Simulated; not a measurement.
# Rh2, a composed functional: a self-consistent calculation at fixed positions

Program: an electronic-structure code (development build), plane waves with its own PAW datasets. The system is an isolated atom, molecule or cluster in a periodic box.

## Input

Lengths are in Å, energies in eV and positions fractional. Keys for the starting density, mixing and convergence are left out.

```yaml
crystal:
  lattice:
    - [13.712391, 0.0, 0.0]
    - [0.0, 14.204133, 0.0]
    - [0.0, 0.0, 12.253456]
  atoms:
    - { symbol: Rh, position: [0.592484, 0.783912, 0.883727] }
    - { symbol: Rh, position: [0.419964, 0.940994, 0.980326] }
kpoints:
  mp_grid: { grid: [1, 1, 1], shift: [0.0, 0.0, 0.0] }
magnetization:
  spin_polarized: false
scf:
  occupations: { method: fermi_dirac }
  lower_state_search: "off"
hamiltonian:
  pseudopotentials: { kind: paw }
  xc:
    exchange: { pbe: { weight: 1.0, kappa: 0.549, mu: 0.2303 } }
    correlation: { pbe: { weight: 1.0, beta: 0.0424 } }
basis:
  ecutwfc: 420
```

## Result

- Free energy: -12816.2840 eV per cell, -6408.1420 eV per atom (its zero depends on the PAW datasets)
- Energy extrapolated to zero smearing: -12815.8885 eV per cell
- Valence electrons: 34
- k-points at the start of the run: 1
- Spin: not polarised

Electrons near each atom are the smooth valence density's integral over a sphere (radii in Å: Rh 1.40). The spheres may overlap, only waves up to 11 Å⁻¹ are summed, and the values aren't ionic charges.

| Atom | Electrons |
|---|---|
| Rh 1 | 15.68 |
| Rh 2 | 15.68 |

Long-wave Fourier components of the smooth valence density, as its integral over the cell times exp(-iG·r), in electrons:

| h k l | d, Å | Re | Im |
|---|---|---|---|
| 0 1 0 | 14.204 | 19.0 | 22.3 |
| 1 0 0 | 13.712 | -28.4 | 1.11 |
| 0 0 1 | 12.254 | 28.6 | 13.0 |
| 1 1 0 | 9.865 | -21.9 | -23.8 |
| 1 -1 0 | 9.865 | -10.3 | 13.1 |
| 0 1 1 | 9.278 | 6.22 | 21.7 |
| 0 1 -1 | 9.278 | 28.6 | 13.4 |
| 1 0 1 | 9.137 | -28.9 | -11.8 |
| 1 0 -1 | 9.137 | -19.1 | 9.61 |
| 1 1 1 | 7.684 | -9.52 | -28.9 |
| 1 1 -1 | 7.684 | -27.2 | -11.4 |
| 1 -1 1 | 7.684 | -20.8 | 10.7 |
| 1 -1 -1 | 7.684 | -1.76 | 7.17 |
| 0 2 0 | 7.102 | -2.70 | 17.0 |

This state isn't known to be the ground state.
